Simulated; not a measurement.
# Ni4Si2O8, PBE +U: a self-consistent calculation at fixed positions

Program: an electronic-structure code (development build), plane waves with its own PAW datasets. The cell matches entry 9005821 of the Crystallography Open Database, at 1.008 times its volume per atom.

## Input

Lengths are in Å, energies in eV and positions fractional. Keys for the starting density, mixing and convergence are left out.

```yaml
crystal:
  lattice:
    - [0.0, 4.05617643, 4.05617643]
    - [4.05617643, 0.0, 4.05617643]
    - [4.05617643, 4.05617643, 0.0]
  atoms:
    - { symbol: Ni, position: [0.625, 0.625, 0.625] }
    - { symbol: Ni, position: [0.125, 0.625, 0.625] }
    - { symbol: Ni, position: [0.625, 0.625, 0.125] }
    - { symbol: Ni, position: [0.625, 0.125, 0.625] }
    - { symbol: Si, position: [0.0, 0.0, 0.0] }
    - { symbol: Si, position: [0.25, 0.25, 0.25] }
    - { symbol: O, position: [0.3685, 0.3685, 0.3685] }
    - { symbol: O, position: [0.3555, 0.8815, 0.8815] }
    - { symbol: O, position: [0.3685, 0.3685, 0.8945] }
    - { symbol: O, position: [0.8815, 0.3555, 0.8815] }
    - { symbol: O, position: [0.8945, 0.3685, 0.3685] }
    - { symbol: O, position: [0.8815, 0.8815, 0.8815] }
    - { symbol: O, position: [0.3685, 0.8945, 0.3685] }
    - { symbol: O, position: [0.8815, 0.8815, 0.3555] }
kpoints:
  mp_grid: { grid: [4, 4, 4], shift: [0.0, 0.0, 0.0] }
magnetization:
  spin_polarized: true
scf:
  occupations: { method: fermi_dirac }
hamiltonian:
  pseudopotentials: { kind: paw }
  xc: pbe
  hubbard:
    projectors: all-electron-ortho-atomic
    sites: [{ species: Ni, l: d, u: 2.11, j: 0.92 }]
basis:
  ecutwfc: 420
```

## Result

- Free energy: -29171.4722 eV per cell, -2083.6766 eV per atom (its zero depends on the PAW datasets)
- Energy extrapolated to zero smearing: -29171.4722 eV per cell
- Valence electrons: 128
- k-points at the start of the run: 36 (the crystal's symmetry wasn't imposed)
- Spin: collinear
- Total spin moment of the cell: about 8.0 μB

Electrons near each atom are the smooth valence density's integral over a sphere (radii in Å: Ni 1.38, Si 1.40, O 0.95). The spheres may overlap, only waves up to 11 Å⁻¹ are summed, and the values aren't ionic charges. The spin moments are the program's own, from other spheres that don't overlap.

| Atom | Electrons | Spin moment, μB |
|---|---|---|
| Ni 1 | 17.54 | 1.62 |
| Ni 2 | 17.54 | 1.62 |
| Ni 3 | 17.54 | 1.62 |
| Ni 4 | 17.54 | 1.62 |
| Si 5 | 6.55 | 0.01 |
| Si 6 | 6.55 | 0.01 |
| O 7 | 5.84 | 0.14 |
| O 8 | 5.84 | 0.14 |
| O 9 | 5.84 | 0.14 |
| O 10 | 5.84 | 0.14 |
| O 11 | 5.84 | 0.14 |
| O 12 | 5.84 | 0.14 |
| O 13 | 5.84 | 0.14 |
| O 14 | 5.84 | 0.14 |

Long-wave Fourier components of the smooth valence density, as its integral over the cell times exp(-iG·r), in electrons:

| h k l | d, Å | Re | Im |
|---|---|---|---|
| 0 0 1 | 4.684 | -18.1 | 18.1 |
| 0 1 0 | 4.684 | -18.1 | 18.1 |
| 1 0 0 | 4.684 | -18.1 | 18.1 |
| 1 1 1 | 4.684 | -18.1 | -18.1 |
| 0 1 -1 | 2.868 | 1.73 | 0.00 |
| 1 0 -1 | 2.868 | 1.73 | 0.00 |
| 1 1 2 | 2.868 | 1.73 | 0.00 |
| 1 2 1 | 2.868 | 1.73 | 0.00 |
| 1 -1 0 | 2.868 | 1.73 | 0.00 |
| 2 1 1 | 2.868 | 1.73 | 0.00 |
| 0 1 2 | 2.446 | 18.0 | 18.0 |
| 0 2 1 | 2.446 | 18.0 | 18.0 |
| 1 0 2 | 2.446 | 18.0 | 18.0 |
| 1 1 -1 | 2.446 | 18.0 | -18.0 |

This state isn't known to be the ground state.
